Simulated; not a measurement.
# Au3Mg3Tl3, r2SCAN: a self-consistent calculation at fixed positions

Program: an electronic-structure code (development build), plane waves with its own PAW datasets. The cell is a known structure type with other elements put in, then strained and with its atoms displaced. It was generated, and needn't be a real material.

## Input

Lengths are in Å, energies in eV and positions fractional. Keys for the starting density, mixing and convergence are left out.

```yaml
crystal:
  lattice:
    - [7.248873, -0.004904, -0.040527]
    - [-3.628684, 6.243804, -0.071658]
    - [-0.024786, -0.064916, 4.476646]
  atoms:
    - { symbol: Au, position: [0.401124, 0.975037, 0.00808] }
    - { symbol: Au, position: [0.540167, 0.536424, 0.025151] }
    - { symbol: Au, position: [0.023391, 0.450047, 0.047099] }
    - { symbol: Mg, position: [0.749808, 0.025154, 0.527349] }
    - { symbol: Mg, position: [0.250892, 0.244831, 0.48403] }
    - { symbol: Mg, position: [0.012906, 0.775031, 0.52865] }
    - { symbol: Tl, position: [0.015667, 0.990053, 0.980132] }
    - { symbol: Tl, position: [0.624297, 0.317998, 0.487809] }
    - { symbol: Tl, position: [0.332869, 0.667606, 0.461306] }
kpoints:
  mp_grid: { grid: [3, 3, 4], shift: [0.5, 0.5, 0.5] }
magnetization:
  spin_polarized: false
scf:
  occupations: { method: fermi_dirac }
  lower_state_search: "off"
hamiltonian:
  pseudopotentials: { kind: paw }
  xc: r2scan
basis:
  ecutwfc: 500
```

## Result

- Free energy: -79643.7482 eV per cell, -8849.3054 eV per atom (its zero depends on the PAW datasets)
- Energy extrapolated to zero smearing: -79643.6972 eV per cell
- Valence electrons: 126
- k-points at the start of the run: 18
- Spin: not polarised

Electrons near each atom are the smooth valence density's integral over a sphere (radii in Å: Au 1.40, Mg 1.40, Tl 1.40). The spheres may overlap, only waves up to 11 Å⁻¹ are summed, and the values aren't ionic charges.

| Atom | Electrons |
|---|---|
| Au 1 | 17.80 |
| Au 2 | 17.77 |
| Au 3 | 17.75 |
| Mg 4 | 8.84 |
| Mg 5 | 9.06 |
| Mg 6 | 8.97 |
| Tl 7 | 11.51 |
| Tl 8 | 11.42 |
| Tl 9 | 11.43 |

Long-wave Fourier components of the smooth valence density, as its integral over the cell times exp(-iG·r), in electrons:

| h k l | d, Å | Re | Im |
|---|---|---|---|
| 1 -1 0 | 6.272 | -3.67 | -3.50 |
| 1 0 0 | 6.263 | -6.87 | -11.7 |
| 0 1 0 | 6.239 | -4.32 | -0.05 |
| 0 0 1 | 4.475 | 11.1 | -7.36 |
| 0 1 -1 | 3.688 | -3.79 | -5.43 |
| 1 0 -1 | 3.684 | 3.14 | -7.96 |
| 1 -1 1 | 3.652 | 0.47 | 2.67 |
| 1 -1 -1 | 3.634 | -5.04 | -4.14 |
| 2 -1 0 | 3.624 | -2.00 | 8.43 |
| 1 -2 0 | 3.610 | -1.18 | -4.43 |
| 1 1 0 | 3.605 | 8.62 | -0.71 |
| 1 0 1 | 3.600 | -4.15 | -2.82 |
| 0 1 1 | 3.587 | -6.80 | 12.4 |
| 2 -2 0 | 3.136 | 18.2 | -8.42 |

This state isn't known to be the ground state.
